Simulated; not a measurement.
# P8Pr4Ag4, r2SCAN: a self-consistent calculation at fixed positions

Program: an electronic-structure code (development build), plane waves with its own PAW datasets. The cell is a known structure type with other elements put in, at an estimated volume. It was generated, and needn't be a real material.

## Input

Lengths are in Å, energies in eV and positions fractional. Keys for the starting density, mixing and convergence are left out.

```yaml
crystal:
  lattice:
    - [20.478085, 0.0, 0.0]
    - [0.0, 3.903207, 0.0]
    - [0.0, 0.0, 3.962971]
  atoms:
    - { symbol: P, position: [0.00161, 0.25, 0.2016] }
    - { symbol: P, position: [0.49839, 0.75, 0.7016] }
    - { symbol: P, position: [0.50161, 0.25, 0.2984] }
    - { symbol: P, position: [0.99839, 0.75, 0.7984] }
    - { symbol: Pr, position: [0.11571, 0.25, 0.7253] }
    - { symbol: Pr, position: [0.38429, 0.75, 0.2253] }
    - { symbol: Pr, position: [0.61571, 0.25, 0.7747] }
    - { symbol: Pr, position: [0.88429, 0.75, 0.2747] }
    - { symbol: Ag, position: [0.25021, 0.25, 0.2244] }
    - { symbol: Ag, position: [0.24979, 0.75, 0.7244] }
    - { symbol: Ag, position: [0.75021, 0.25, 0.2756] }
    - { symbol: Ag, position: [0.74979, 0.75, 0.7756] }
    - { symbol: P, position: [0.33884, 0.25, 0.7247] }
    - { symbol: P, position: [0.16116, 0.75, 0.2247] }
    - { symbol: P, position: [0.83884, 0.25, 0.7753] }
    - { symbol: P, position: [0.66116, 0.75, 0.2753] }
kpoints:
  mp_grid: { grid: [1, 5, 5], shift: [0.5, 0.5, 0.5] }
magnetization:
  spin_polarized: false
scf:
  occupations: { method: fermi_dirac, width: 0.0588 }
hamiltonian:
  pseudopotentials: { kind: paw }
  xc: r2scan
basis:
  ecutwfc: 500
```

## Result

- Free energy: -64292.0087 eV per cell, -4018.2505 eV per atom (its zero depends on the PAW datasets)
- Energy extrapolated to zero smearing: -64291.7187 eV per cell
- Valence electrons: 168
- k-points at the start of the run: 13 (the crystal's symmetry wasn't imposed)
- Spin: not polarised

Electrons near each atom are the smooth valence density's integral over a sphere (radii in Å: P 1.39, Pr 1.40, Ag 1.40). The spheres may overlap, only waves up to 11 Å⁻¹ are summed, and the values aren't ionic charges.

| Atom | Electrons |
|---|---|
| P 1 | 4.36 |
| P 2 | 4.36 |
| P 3 | 4.36 |
| P 4 | 4.36 |
| Pr 5 | 10.40 |
| Pr 6 | 10.40 |
| Pr 7 | 10.40 |
| Pr 8 | 10.40 |
| Ag 9 | 18.25 |
| Ag 10 | 18.24 |
| Ag 11 | 18.25 |
| Ag 12 | 18.24 |
| P 13 | 4.62 |
| P 14 | 4.62 |
| P 15 | 4.62 |
| P 16 | 4.62 |

Long-wave Fourier components of the smooth valence density, as its integral over the cell times exp(-iG·r), in electrons:

| h k l | d, Å | Re | Im |
|---|---|---|---|
| 2 0 0 | 10.239 | -57.2 | 0.00 |
| 4 0 0 | 5.120 | 34.0 | 0.01 |
| 1 0 1 | 3.891 | 0.70 | 0.00 |
| 1 0 -1 | 3.891 | 0.70 | 0.00 |
| 2 0 1 | 3.696 | 18.7 | 0.00 |
| 2 0 -1 | 3.696 | -18.7 | 0.00 |
| 2 1 0 | 3.647 | -18.9 | 0.01 |
| 2 -1 0 | 3.647 | 18.9 | -0.01 |
| 3 0 1 | 3.427 | 3.56 | 0.00 |
| 3 0 -1 | 3.427 | 3.56 | 0.00 |
| 6 0 0 | 3.413 | -46.1 | 0.01 |
| 4 0 1 | 3.134 | 11.0 | 0.00 |
| 4 0 -1 | 3.134 | -11.0 | 0.00 |
| 4 1 0 | 3.104 | -12.1 | 0.00 |

This state isn't known to be the ground state.
